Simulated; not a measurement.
# Os2Ge2Bi, r2SCAN: a self-consistent calculation at fixed positions

Program: an electronic-structure code (development build), plane waves with its own PAW datasets. The cell is a crystal's, with a point defect. It was generated, and needn't be a real material.

## Input

Lengths are in Å, energies in eV and positions fractional. Keys for the starting density, mixing and convergence are left out.

```yaml
crystal:
  lattice:
    - [4.448356, 0.117455, 0.146323]
    - [0.117455, 4.450292, -0.072055]
    - [0.241489, -0.118919, 6.996004]
  atoms:
    - { symbol: Os, position: [0.792425, 0.291389, 0.508203] }
    - { symbol: Os, position: [0.222615, 0.759146, 0.512179] }
    - { symbol: Ge, position: [0.26108, 0.261683, 0.757659] }
    - { symbol: Ge, position: [0.700281, 0.769899, 0.254294] }
    - { symbol: Bi, position: [0.238353, 0.260032, 0.147799] }
kpoints:
  mp_grid: { grid: [4, 4, 3], shift: [0.5, 0.5, 0.5] }
magnetization:
  spin_polarized: false
scf:
  occupations: { method: fermi_dirac }
  lower_state_search: "off"
hamiltonian:
  pseudopotentials: { kind: paw }
  xc: r2scan
basis:
  ecutwfc: 500
```

## Result

- Free energy: -43805.7314 eV per cell, -8761.1463 eV per atom (its zero depends on the PAW datasets)
- Energy extrapolated to zero smearing: -43805.6322 eV per cell
- Valence electrons: 75
- k-points at the start of the run: 24
- Spin: not polarised

Electrons near each atom are the smooth valence density's integral over a sphere (radii in Å: Os 1.40, Ge 1.40, Bi 1.40). The spheres may overlap, only waves up to 11 Å⁻¹ are summed, and the values aren't ionic charges.

| Atom | Electrons |
|---|---|
| Os 1 | 14.38 |
| Os 2 | 14.40 |
| Ge 3 | 12.75 |
| Ge 4 | 12.71 |
| Bi 5 | 12.72 |

Long-wave Fourier components of the smooth valence density, as its integral over the cell times exp(-iG·r), in electrons:

| h k l | d, Å | Re | Im |
|---|---|---|---|
| 0 0 1 | 6.981 | -20.5 | -8.53 |
| 0 1 0 | 4.444 | -2.52 | -10.4 |
| 1 0 0 | 4.436 | 1.75 | -11.5 |
| 1 0 1 | 3.866 | 9.25 | -4.11 |
| 0 1 -1 | 3.811 | -11.7 | -5.17 |
| 0 1 1 | 3.689 | 15.1 | -8.49 |
| 1 0 -1 | 3.633 | -17.6 | -8.38 |
| 0 0 2 | 3.490 | -2.90 | -9.70 |
| 1 1 0 | 3.228 | -10.3 | -4.34 |
| 1 -1 0 | 3.057 | 8.34 | 3.28 |
| 1 1 1 | 2.957 | -24.4 | 10.7 |
| 1 1 -1 | 2.904 | -17.9 | -3.51 |
| 1 -1 1 | 2.877 | 26.6 | -3.75 |
| 1 0 2 | 2.840 | 0.00 | 1.20 |

This state isn't known to be the ground state.
